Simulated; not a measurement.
# Pr2Cr2O8, r2SCAN: a self-consistent calculation at fixed positions

Program: an electronic-structure code (development build), plane waves with its own PAW datasets. The cell is strained, with displaced atoms. It was generated, and needn't be a real material.

## Input

Lengths are in Å, energies in eV and positions fractional. Keys for the starting density, mixing and convergence are left out.

```yaml
crystal:
  lattice:
    - [-3.570419, 3.670992, 3.152099]
    - [3.544356, -3.701405, 3.157068]
    - [3.598322, 3.729307, -3.186845]
  atoms:
    - { symbol: Pr, position: [0.001475, 0.997997, 0.006624] }
    - { symbol: Pr, position: [0.755198, 0.248265, 0.494147] }
    - { symbol: Cr, position: [0.500355, 0.498968, 0.011507] }
    - { symbol: Cr, position: [0.255562, 0.760353, 0.506405] }
    - { symbol: O, position: [0.509195, 0.320949, 0.185359] }
    - { symbol: O, position: [0.077085, 0.386685, 0.307024] }
    - { symbol: O, position: [0.146028, 0.318275, 0.815865] }
    - { symbol: O, position: [0.08031, 0.763342, 0.686498] }
    - { symbol: O, position: [0.24331, 0.917039, 0.322586] }
    - { symbol: O, position: [0.669792, 0.473854, 0.804581] }
    - { symbol: O, position: [0.603183, 0.923305, 0.685015] }
    - { symbol: O, position: [0.67312, 0.874362, 0.198789] }
kpoints:
  mp_grid: { grid: [4, 4, 4], shift: [0.0, 0.5, 0.0] }
magnetization:
  spin_polarized: false
scf:
  occupations: { method: fermi_dirac }
  lower_state_search: standard
hamiltonian:
  pseudopotentials: { kind: paw }
  xc: r2scan
basis:
  ecutwfc: 500
```

## Result

- Free energy: -25220.8300 eV per cell, -2101.7358 eV per atom (its zero depends on the PAW datasets)
- Energy extrapolated to zero smearing: -25220.4932 eV per cell
- Valence electrons: 102
- k-points at the start of the run: 32
- Spin: not polarised

Electrons near each atom are the smooth valence density's integral over a sphere (radii in Å: Pr 1.40, Cr 1.40, O 0.95). The spheres may overlap, only waves up to 11 Å⁻¹ are summed, and the values aren't ionic charges.

| Atom | Electrons |
|---|---|
| Pr 1 | 10.39 |
| Pr 2 | 10.47 |
| Cr 3 | 15.26 |
| Cr 4 | 15.90 |
| O 5 | 5.73 |
| O 6 | 5.72 |
| O 7 | 5.71 |
| O 8 | 5.76 |
| O 9 | 5.75 |
| O 10 | 5.69 |
| O 11 | 5.73 |
| O 12 | 5.75 |

Long-wave Fourier components of the smooth valence density, as its integral over the cell times exp(-iG·r), in electrons:

| h k l | d, Å | Re | Im |
|---|---|---|---|
| 0 0 1 | 5.159 | -0.71 | -1.11 |
| 1 -1 0 | 5.120 | -0.96 | -0.22 |
| 0 1 -1 | 4.824 | -4.13 | -4.93 |
| 1 0 0 | 4.779 | -4.57 | -4.39 |
| 1 0 -1 | 4.748 | -4.19 | 3.04 |
| 0 1 0 | 4.709 | -2.15 | 2.83 |
| 1 -1 1 | 3.700 | 41.9 | -0.77 |
| 1 -1 -1 | 3.571 | 38.6 | 0.59 |
| 1 1 -1 | 3.154 | -0.73 | 1.67 |
| 0 1 -2 | 2.936 | -10.6 | 9.61 |
| 1 -2 1 | 2.912 | -9.82 | -9.78 |
| 1 0 1 | 2.906 | -9.37 | 10.6 |
| 2 -1 0 | 2.901 | -10.5 | 10.3 |
| 1 0 -2 | 2.886 | -9.35 | -12.1 |

This state isn't known to be the ground state.
